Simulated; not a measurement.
# Zr2Cl2, r2SCAN: a self-consistent calculation at fixed positions

Program: an electronic-structure code (development build), plane waves with its own PAW datasets. The cell is a known structure type with other elements put in, at an estimated volume. It was generated, and needn't be a real material.

## Input

Lengths are in Å, energies in eV and positions fractional. Keys for the starting density, mixing and convergence are left out.

```yaml
crystal:
  lattice:
    - [3.385036, 0.0, 0.0]
    - [-1.692518, 2.931533, 0.0]
    - [-1.692518, 0.977178, 9.041643]
  atoms:
    - { symbol: Zr, position: [0.2092, 0.7908, 0.6276] }
    - { symbol: Zr, position: [0.7908, 0.2092, 0.3724] }
    - { symbol: Cl, position: [0.3917, 0.6083, 0.1751] }
    - { symbol: Cl, position: [0.6083, 0.3917, 0.8249] }
kpoints:
  mp_grid: { grid: [6, 6, 2], shift: [0.0, 0.0, 0.0] }
magnetization:
  spin_polarized: false
scf:
  occupations: { method: fermi_dirac, width: 0.0104 }
  lower_state_search: "off"
hamiltonian:
  pseudopotentials: { kind: paw }
  xc: r2scan
basis:
  ecutwfc: 500
```

## Result

- Free energy: -10563.1884 eV per cell, -2640.7971 eV per atom (its zero depends on the PAW datasets)
- Energy extrapolated to zero smearing: -10563.1879 eV per cell
- Valence electrons: 38
- k-points at the start of the run: 26
- Spin: not polarised

Electrons near each atom are the smooth valence density's integral over a sphere (radii in Å: Zr 1.40, Cl 1.28). The spheres may overlap, only waves up to 11 Å⁻¹ are summed, and the values aren't ionic charges.

| Atom | Electrons |
|---|---|
| Zr 1 | 10.00 |
| Zr 2 | 10.00 |
| Cl 3 | 6.30 |
| Cl 4 | 6.30 |

Long-wave Fourier components of the smooth valence density, as its integral over the cell times exp(-iG·r), in electrons:

| h k l | d, Å | Re | Im |
|---|---|---|---|
| 0 0 1 | 9.042 | -9.36 | 0.00 |
| 0 0 2 | 4.521 | -6.28 | 0.00 |
| 0 0 3 | 3.014 | 1.67 | 0.00 |
| 0 1 0 | 2.915 | -2.27 | 0.00 |
| 1 0 0 | 2.915 | -2.27 | 0.00 |
| 1 -1 -1 | 2.915 | -2.27 | 0.00 |
| 0 1 1 | 2.865 | -8.26 | 0.00 |
| 1 0 -1 | 2.865 | -8.26 | 0.00 |
| 1 -1 0 | 2.865 | -8.26 | 0.00 |
| 0 1 -1 | 2.691 | -0.16 | 0.00 |
| 1 0 1 | 2.691 | -0.16 | 0.00 |
| 1 -1 -2 | 2.691 | -0.16 | 0.00 |
| 0 1 2 | 2.579 | 14.4 | 0.00 |
| 1 0 -2 | 2.579 | 14.4 | 0.00 |

This state isn't known to be the ground state.
